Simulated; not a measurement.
# FeF6Rb2K, BLYP: a self-consistent calculation at fixed positions

Program: an electronic-structure code (development build), plane waves with its own PAW datasets. The cell matches entry 1518173 of the Crystallography Open Database, at 0.998 times its volume per atom.

## Input

Lengths are in Å, energies in eV and positions fractional. Keys for the starting density, mixing and convergence are left out.

```yaml
crystal:
  lattice:
    - [0.0, 4.431876, 4.431876]
    - [4.431876, 0.0, 4.431876]
    - [4.431876, 4.431876, 0.0]
  atoms:
    - { symbol: Fe, position: [0.0, 0.0, 0.0] }
    - { symbol: F, position: [0.7843, 0.2157, 0.2157] }
    - { symbol: F, position: [0.2157, 0.7843, 0.2157] }
    - { symbol: F, position: [0.2157, 0.7843, 0.7843] }
    - { symbol: F, position: [0.7843, 0.2157, 0.7843] }
    - { symbol: F, position: [0.2157, 0.2157, 0.7843] }
    - { symbol: F, position: [0.7843, 0.7843, 0.2157] }
    - { symbol: Rb, position: [0.25, 0.25, 0.25] }
    - { symbol: Rb, position: [0.75, 0.75, 0.75] }
    - { symbol: K, position: [0.5, 0.5, 0.5] }
kpoints:
  mp_grid: { grid: [4, 4, 4], shift: [0.0, 0.0, 0.0] }
magnetization:
  spin_polarized: false
scf:
  occupations: { method: cold, width: 0.011 }
  lower_state_search: "off"
hamiltonian:
  pseudopotentials: { kind: paw }
  xc: blyp
basis:
  ecutwfc: 420
```

## Result

- Free energy: -17464.9801 eV per cell, -1746.4980 eV per atom (its zero depends on the PAW datasets)
- Energy extrapolated to zero smearing: -17464.9802 eV per cell
- Valence electrons: 85
- k-points at the start of the run: 8
- Spin: not polarised

Electrons near each atom are the smooth valence density's integral over a sphere (radii in Å: Fe 1.40, F 0.96, Rb 1.40, K 1.40). The spheres may overlap, only waves up to 11 Å⁻¹ are summed, and the values aren't ionic charges.

| Atom | Electrons |
|---|---|
| Fe 1 | 16.50 |
| F 2 | 6.70 |
| F 3 | 6.70 |
| F 4 | 6.70 |
| F 5 | 6.70 |
| F 6 | 6.70 |
| F 7 | 6.70 |
| Rb 8 | 7.43 |
| Rb 9 | 7.43 |
| K 10 | 7.93 |

Long-wave Fourier components of the smooth valence density, as its integral over the cell times exp(-iG·r), in electrons:

| h k l | d, Å | Re | Im |
|---|---|---|---|
| 0 0 1 | 5.117 | 15.1 | 0.00 |
| 0 1 0 | 5.117 | 15.1 | 0.00 |
| 1 0 0 | 5.117 | 15.1 | 0.00 |
| 1 1 1 | 5.117 | 15.1 | 0.00 |
| 0 1 1 | 4.432 | 21.7 | 0.00 |
| 1 0 1 | 4.432 | 21.7 | 0.00 |
| 1 1 0 | 4.432 | 21.7 | 0.00 |
| 0 1 -1 | 3.134 | 16.3 | 0.00 |
| 1 0 -1 | 3.134 | 16.3 | 0.00 |
| 1 1 2 | 3.134 | 16.3 | 0.00 |
| 1 2 1 | 3.134 | 16.3 | 0.00 |
| 1 -1 0 | 3.134 | 16.3 | 0.00 |
| 2 1 1 | 3.134 | 16.3 | 0.00 |
| 0 1 2 | 2.672 | 4.15 | 0.00 |

This state isn't known to be the ground state.
